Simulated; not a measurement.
# As, r2SCAN: a self-consistent calculation at fixed positions

Program: an electronic-structure code (development build), plane waves with its own PAW datasets. The system is an isolated atom, molecule or cluster in a periodic box.

## Input

Lengths are in Å, energies in eV and positions fractional. Keys for the starting density, mixing and convergence are left out.

```yaml
crystal:
  lattice:
    - [9.167608, 0.0, 0.0]
    - [0.0, 9.588798, 0.0]
    - [0.0, 0.0, 11.884467]
  atoms:
    - { symbol: As, position: [0.333984, 0.052425, 0.895811] }
kpoints:
  mp_grid: { grid: [1, 1, 1], shift: [0.0, 0.0, 0.0] }
magnetization:
  spin_polarized: false
scf:
  occupations: { method: cold, width: 0.0871 }
  lower_state_search: "off"
hamiltonian:
  pseudopotentials: { kind: paw }
  xc: r2scan
basis:
  ecutwfc: 500
```

## Result

- Free energy: -4859.5088 eV per cell, -4859.5088 eV per atom (its zero depends on the PAW datasets)
- Energy extrapolated to zero smearing: -4859.4802 eV per cell
- Valence electrons: 15
- k-points at the start of the run: 1
- Spin: not polarised

Electrons near each atom are the smooth valence density's integral over a sphere (radii in Å: As 1.40). The spheres may overlap, only waves up to 11 Å⁻¹ are summed, and the values aren't ionic charges.

| Atom | Electrons |
|---|---|
| As 1 | 13.44 |

Long-wave Fourier components of the smooth valence density, as its integral over the cell times exp(-iG·r), in electrons:

| h k l | d, Å | Re | Im |
|---|---|---|---|
| 0 0 1 | 11.884 | 11.5 | 8.83 |
| 0 1 0 | 9.589 | 13.5 | -4.61 |
| 1 0 0 | 9.168 | -7.14 | -12.3 |
| 0 1 1 | 7.463 | 13.1 | 4.41 |
| 0 1 -1 | 7.463 | 7.65 | -11.5 |
| 1 0 1 | 7.259 | 1.74 | -13.6 |
| 1 0 -1 | 7.259 | -12.7 | -5.21 |
| 1 1 0 | 6.626 | -10.2 | -8.86 |
| 1 -1 0 | 6.626 | -2.67 | -13.3 |
| 0 0 2 | 5.942 | 3.42 | 12.8 |
| 1 1 1 | 5.787 | -2.64 | -12.9 |
| 1 1 -1 | 5.787 | -13.1 | -0.78 |
| 1 -1 1 | 5.787 | 5.79 | -11.8 |
| 1 -1 -1 | 5.787 | -9.89 | -8.64 |

This state isn't known to be the ground state.
